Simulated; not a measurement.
# NiNbF6, PBE: a self-consistent calculation at fixed positions

Program: an electronic-structure code (development build), plane waves with its own PAW datasets. The cell is a known structure type with other elements put in, then strained and with its atoms displaced. It was generated, and needn't be a real material.

## Input

Lengths are in Å, energies in eV and positions fractional. Keys for the starting density, mixing and convergence are left out.

```yaml
crystal:
  lattice:
    - [5.493104, 0.137164, -0.123902]
    - [-2.627764, 4.688162, 0.116361]
    - [-0.189626, -3.115161, 4.695977]
  atoms:
    - { symbol: Ni, position: [0.495927, 0.000848, 0.515668] }
    - { symbol: Nb, position: [0.024355, 0.021488, 0.998928] }
    - { symbol: F, position: [0.319241, 0.486451, 0.229056] }
    - { symbol: F, position: [0.749014, 0.09925, 0.241071] }
    - { symbol: F, position: [0.140221, 0.878597, 0.237919] }
    - { symbol: F, position: [0.634153, 0.49024, 0.750047] }
    - { symbol: F, position: [0.233279, 0.888772, 0.757103] }
    - { symbol: F, position: [0.857334, 0.097357, 0.722862] }
kpoints:
  mp_grid: { grid: [4, 5, 4], shift: [0.5, 0.0, 0.5] }
magnetization:
  spin_polarized: false
scf:
  occupations: { method: fermi_dirac, width: 0.1004 }
  lower_state_search: "off"
hamiltonian:
  pseudopotentials: { kind: paw }
  xc: pbe
basis:
  ecutwfc: 420
```

## Result

- Free energy: -15244.5385 eV per cell, -1905.5673 eV per atom (its zero depends on the PAW datasets)
- Energy extrapolated to zero smearing: -15244.4316 eV per cell
- Valence electrons: 73
- k-points at the start of the run: 40
- Spin: not polarised

Electrons near each atom are the smooth valence density's integral over a sphere (radii in Å: Ni 1.38, Nb 1.40, F 0.96). The spheres may overlap, only waves up to 11 Å⁻¹ are summed, and the values aren't ionic charges.

| Atom | Electrons |
|---|---|
| Ni 1 | 17.41 |
| Nb 2 | 11.46 |
| F 3 | 6.73 |
| F 4 | 6.65 |
| F 5 | 6.70 |
| F 6 | 6.66 |
| F 7 | 6.70 |
| F 8 | 6.71 |

Long-wave Fourier components of the smooth valence density, as its integral over the cell times exp(-iG·r), in electrons:

| h k l | d, Å | Re | Im |
|---|---|---|---|
| 0 0 1 | 4.728 | -5.44 | 1.60 |
| 1 0 0 | 4.555 | -4.86 | -2.55 |
| 1 -1 0 | 4.487 | -6.76 | -0.26 |
| 0 1 -1 | 4.472 | -7.39 | -1.89 |
| 1 0 -1 | 4.062 | 29.8 | -0.30 |
| 0 1 0 | 3.994 | 30.1 | -1.05 |
| 1 -1 1 | 3.798 | 30.5 | -0.01 |
| 1 -1 -1 | 2.892 | 12.5 | -0.67 |
| 1 0 1 | 2.825 | 12.4 | -4.32 |
| 0 1 -2 | 2.808 | 14.4 | 2.08 |
| 1 1 -1 | 2.805 | 4.53 | -2.30 |
| 2 -1 0 | 2.742 | 5.91 | 0.42 |
| 1 -2 1 | 2.684 | 4.76 | -0.51 |
| 1 0 -2 | 2.481 | -8.46 | -2.01 |

This state isn't known to be the ground state.
